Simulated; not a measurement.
# Mg8Nd4, r2SCAN: a self-consistent calculation at fixed positions

Program: an electronic-structure code (development build), plane waves with its own PAW datasets. The cell is a known structure type with other elements put in, at an estimated volume. It was generated, and needn't be a real material.

## Input

Lengths are in Å, energies in eV and positions fractional. Keys for the starting density, mixing and convergence are left out.

```yaml
crystal:
  lattice:
    - [4.34242501, 8.68485002, 4.34242501]
    - [4.34242501, 0.0, 4.34242501]
    - [-4.34242501, 0.0, 4.34242501]
  atoms:
    - { symbol: Mg, position: [0.125, 0.625, 0.5] }
    - { symbol: Mg, position: [0.625, 0.625, 0.0] }
    - { symbol: Mg, position: [0.375, 0.625, 0.75] }
    - { symbol: Mg, position: [0.875, 0.625, 0.25] }
    - { symbol: Mg, position: [0.375, 0.625, 0.25] }
    - { symbol: Mg, position: [0.875, 0.625, 0.75] }
    - { symbol: Mg, position: [0.125, 0.125, 0.5] }
    - { symbol: Mg, position: [0.625, 0.125, 0.0] }
    - { symbol: Nd, position: [0.0, 0.0, 0.0], spin: 3.0 }
    - { symbol: Nd, position: [0.5, 0.0, 0.5], spin: 3.0 }
    - { symbol: Nd, position: [0.25, 0.25, 0.0], spin: 3.0 }
    - { symbol: Nd, position: [0.75, 0.25, 0.5], spin: 3.0 }
kpoints:
  mp_grid: { grid: [2, 4, 3], shift: [0.5, 0.0, 0.5] }
magnetization:
  spin_polarized: true
scf:
  occupations: { method: fermi_dirac }
hamiltonian:
  pseudopotentials: { kind: paw }
  xc: r2scan
basis:
  ecutwfc: 500
```

## Result

- Free energy: -44794.2158 eV per cell, -3732.8513 eV per atom (its zero depends on the PAW datasets)
- Energy extrapolated to zero smearing: -44793.9424 eV per cell
- Valence electrons: 136
- k-points at the start of the run: 8
- Spin: collinear
- Total spin moment of the cell: about 15.6 μB

Electrons near each atom are the smooth valence density's integral over a sphere (radii in Å: Mg 1.40, Nd 1.40). The spheres may overlap, only waves up to 11 Å⁻¹ are summed, and the values aren't ionic charges. The spin moments are the program's own, from other spheres that don't overlap.

| Atom | Electrons | Spin moment, μB |
|---|---|---|
| Mg 1 | 8.93 | 0.00 |
| Mg 2 | 8.93 | 0.00 |
| Mg 3 | 8.93 | 0.01 |
| Mg 4 | 8.93 | 0.01 |
| Mg 5 | 8.93 | 0.01 |
| Mg 6 | 8.93 | 0.01 |
| Mg 7 | 8.93 | 0.00 |
| Mg 8 | 8.93 | 0.00 |
| Nd 9 | 11.52 | 3.62 |
| Nd 10 | 11.52 | 3.62 |
| Nd 11 | 11.52 | 3.62 |
| Nd 12 | 11.52 | 3.62 |

Long-wave Fourier components of the smooth valence density, as its integral over the cell times exp(-iG·r), in electrons:

| h k l | d, Å | Re | Im |
|---|---|---|---|
| 0 1 0 | 5.014 | -3.78 | 3.78 |
| 1 0 1 | 5.014 | -3.77 | 3.77 |
| 1 0 -1 | 5.014 | -3.77 | 3.77 |
| 2 1 0 | 5.014 | -3.78 | -3.78 |
| 3 1 1 | 3.071 | 26.9 | 0.00 |
| 0 0 2 | 3.071 | 26.9 | 0.00 |
| 1 -1 1 | 3.071 | 26.9 | 0.00 |
| 1 -1 -1 | 3.071 | 26.9 | 0.00 |
| 2 2 0 | 3.071 | 26.9 | 0.00 |
| 3 1 -1 | 3.071 | 26.9 | 0.00 |
| 0 1 2 | 2.619 | 29.8 | -29.8 |
| 0 1 -2 | 2.619 | 29.8 | -29.8 |
| 1 2 1 | 2.619 | 29.8 | 29.8 |
| 1 2 -1 | 2.619 | 29.8 | 29.8 |

This state isn't known to be the ground state. An open f shell has many self-consistent states, and a run often ends in a higher one.
